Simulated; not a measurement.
# F6Rb2Re, r2SCAN +U: a self-consistent calculation at fixed positions

Program: an electronic-structure code (development build), plane waves with its own PAW datasets. The cell is a known structure type with other elements put in, at an estimated volume. It was generated, and needn't be a real material.

## Input

Lengths are in Å, energies in eV and positions fractional. Keys for the starting density, mixing and convergence are left out.

```yaml
crystal:
  lattice:
    - [3.284361, 5.688676, 0.0]
    - [-3.284361, 5.688676, 0.0]
    - [0.0, 0.0, 3.67273]
  atoms:
    - { symbol: F, position: [0.22, 0.78, 0.5] }
    - { symbol: F, position: [0.78, 0.0, 0.5] }
    - { symbol: F, position: [0.0, 0.22, 0.5] }
    - { symbol: Rb, position: [0.3333, 0.3334, 0.5] }
    - { symbol: Rb, position: [0.6667, 0.6666, 0.5] }
    - { symbol: F, position: [0.64, 0.36, 0.0] }
    - { symbol: F, position: [0.36, 0.0, 0.0] }
    - { symbol: F, position: [0.0, 0.64, 0.0] }
    - { symbol: Re, position: [0.0, 0.0, 0.0] }
kpoints:
  mp_grid: { grid: [3, 3, 5], shift: [0.0, 0.0, 0.0] }
magnetization:
  spin_polarized: false
scf:
  occupations: { method: fermi_dirac, width: 0.0147 }
  lower_state_search: "off"
hamiltonian:
  pseudopotentials: { kind: paw }
  xc: r2scan
  hubbard:
    projectors: all-electron-ortho-atomic
    sites: [{ species: Re, l: d, u_eff: 0.74 }]
basis:
  ecutwfc: 500
```

## Result

- Free energy: -22294.5325 eV per cell, -2477.1703 eV per atom (its zero depends on the PAW datasets)
- Energy extrapolated to zero smearing: -22294.5242 eV per cell
- Valence electrons: 75
- k-points at the start of the run: 12
- Spin: not polarised

Electrons near each atom are the smooth valence density's integral over a sphere (radii in Å: F 0.96, Rb 1.40, Re 1.40). The spheres may overlap, only waves up to 11 Å⁻¹ are summed, and the values aren't ionic charges.

| Atom | Electrons |
|---|---|
| F 1 | 6.66 |
| F 2 | 6.66 |
| F 3 | 6.66 |
| Rb 4 | 7.53 |
| Rb 5 | 7.53 |
| F 6 | 6.66 |
| F 7 | 6.66 |
| F 8 | 6.66 |
| Re 9 | 12.63 |

Eigenvalues of the Hubbard occupation matrices (for one spin):

- Re 9 5d: 0.26 0.26 0.56 0.56 0.71

Long-wave Fourier components of the smooth valence density, as the integral over the cell of the density times exp(-iG·r), in electrons:

| h k l | d, Å | Re | Im |
|---|---|---|---|
| 0 1 0 | 5.689 | 12.2 | 0.00 |
| 1 0 0 | 5.689 | 12.2 | 0.00 |
| 1 1 0 | 5.689 | 12.2 | 0.00 |
| 0 0 1 | 3.673 | -0.86 | 0.00 |
| 1 2 0 | 3.284 | 6.38 | -5.53 |
| 1 -1 0 | 3.284 | 6.38 | -5.53 |
| 2 1 0 | 3.284 | 6.38 | 5.53 |
| 0 1 1 | 3.086 | 3.40 | 0.00 |
| 0 1 -1 | 3.086 | 3.40 | 0.00 |
| 1 0 1 | 3.086 | 3.39 | 0.00 |
| 1 0 -1 | 3.086 | 3.39 | 0.00 |
| 1 1 1 | 3.086 | 3.39 | 0.00 |
| 1 1 -1 | 3.086 | 3.39 | 0.00 |
| 0 2 0 | 2.844 | 2.38 | 0.00 |

A later search on this cell and these settings reached a state 12 meV per atom lower, so the state above isn't the ground state.
